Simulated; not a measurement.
# Bi3O10I2Ca, r2SCAN: a self-consistent calculation at fixed positions

Program: an electronic-structure code (development build), plane waves with its own PAW datasets. The cell is a known structure type with other elements put in, at an estimated volume, with no exact symmetry. It was generated, and needn't be a real material.

## Input

Lengths are in Å, energies in eV and positions fractional. Keys for the starting density, mixing and convergence are left out.

```yaml
crystal:
  lattice:
    - [7.641748, 0.0, 0.0]
    - [-2.377542, 4.893584, 5.488622]
    - [0.576229, -2.326754, 5.488622]
  atoms:
    - { symbol: Bi, position: [0.8529, 0.2718, 0.3341] }
    - { symbol: O, position: [0.33, 0.793, 0.53] }
    - { symbol: Bi, position: [0.999, 0.995, 0.999] }
    - { symbol: O, position: [0.908, 0.642, 0.886] }
    - { symbol: O, position: [0.716, 0.949, 0.22] }
    - { symbol: I, position: [0.0816, 0.6136, 0.6496] }
    - { symbol: O, position: [0.424, 0.573, 0.207] }
    - { symbol: O, position: [0.553, 0.242, 0.563] }
    - { symbol: O, position: [0.005, 0.332, 0.771] }
    - { symbol: Ca, position: [0.47, 0.925, 0.96] }
    - { symbol: O, position: [0.115, 0.092, 0.368] }
    - { symbol: O, position: [0.985, 0.678, 0.38] }
    - { symbol: I, position: [0.3906, 0.31, 0.2827] }
    - { symbol: Bi, position: [0.6188, 0.665, 0.587] }
    - { symbol: O, position: [0.444, 0.255, 0.054] }
    - { symbol: O, position: [0.714, 0.972, 0.692] }
kpoints:
  mp_grid: { grid: [3, 3, 4], shift: [0.5, 0.0, 0.5] }
magnetization:
  spin_polarized: false
scf:
  occupations: { method: fermi_dirac }
  lower_state_search: "off"
hamiltonian:
  pseudopotentials: { kind: paw }
  xc: r2scan
basis:
  ecutwfc: 500
```

## Result

- Free energy: -59778.7564 eV per cell, -3736.1723 eV per atom (its zero depends on the PAW datasets)
- Energy extrapolated to zero smearing: -59778.6805 eV per cell
- Valence electrons: 149
- k-points at the start of the run: 18
- Spin: not polarised

Electrons near each atom are the smooth valence density's integral over a sphere (radii in Å: Bi 1.40, O 0.95, I 1.40, Ca 1.40). The spheres may overlap, only waves up to 11 Å⁻¹ are summed, and the values aren't ionic charges.

| Atom | Electrons |
|---|---|
| Bi 1 | 12.45 |
| O 2 | 5.70 |
| Bi 3 | 12.44 |
| O 4 | 5.59 |
| O 5 | 5.55 |
| I 6 | 16.08 |
| O 7 | 5.72 |
| O 8 | 5.55 |
| O 9 | 5.69 |
| Ca 10 | 8.39 |
| O 11 | 5.53 |
| O 12 | 5.75 |
| I 13 | 16.26 |
| Bi 14 | 12.42 |
| O 15 | 5.94 |
| O 16 | 5.56 |

Long-wave Fourier components of the smooth valence density, as its integral over the cell times exp(-iG·r), in electrons:

| h k l | d, Å | Re | Im |
|---|---|---|---|
| 1 0 0 | 7.059 | 3.59 | 4.05 |
| 0 1 0 | 6.648 | -0.91 | -0.62 |
| 1 -1 0 | 6.106 | 2.51 | 1.70 |
| 0 1 1 | 5.489 | -7.52 | -10.2 |
| 0 0 1 | 5.389 | -15.4 | -7.27 |
| 1 0 1 | 4.886 | -3.80 | 10.4 |
| 1 -1 -1 | 4.472 | 14.3 | 20.0 |
| 1 1 1 | 4.206 | 3.19 | -13.3 |
| 1 1 0 | 4.132 | -3.17 | 14.5 |
| 1 0 -1 | 3.860 | 6.81 | -13.8 |
| 2 -1 0 | 3.749 | -28.8 | -3.36 |
| 1 -1 1 | 3.714 | 8.64 | -20.4 |
| 0 2 1 | 3.599 | 37.1 | 25.6 |
| 1 -2 -1 | 3.577 | -0.69 | 4.37 |

This state isn't known to be the ground state.
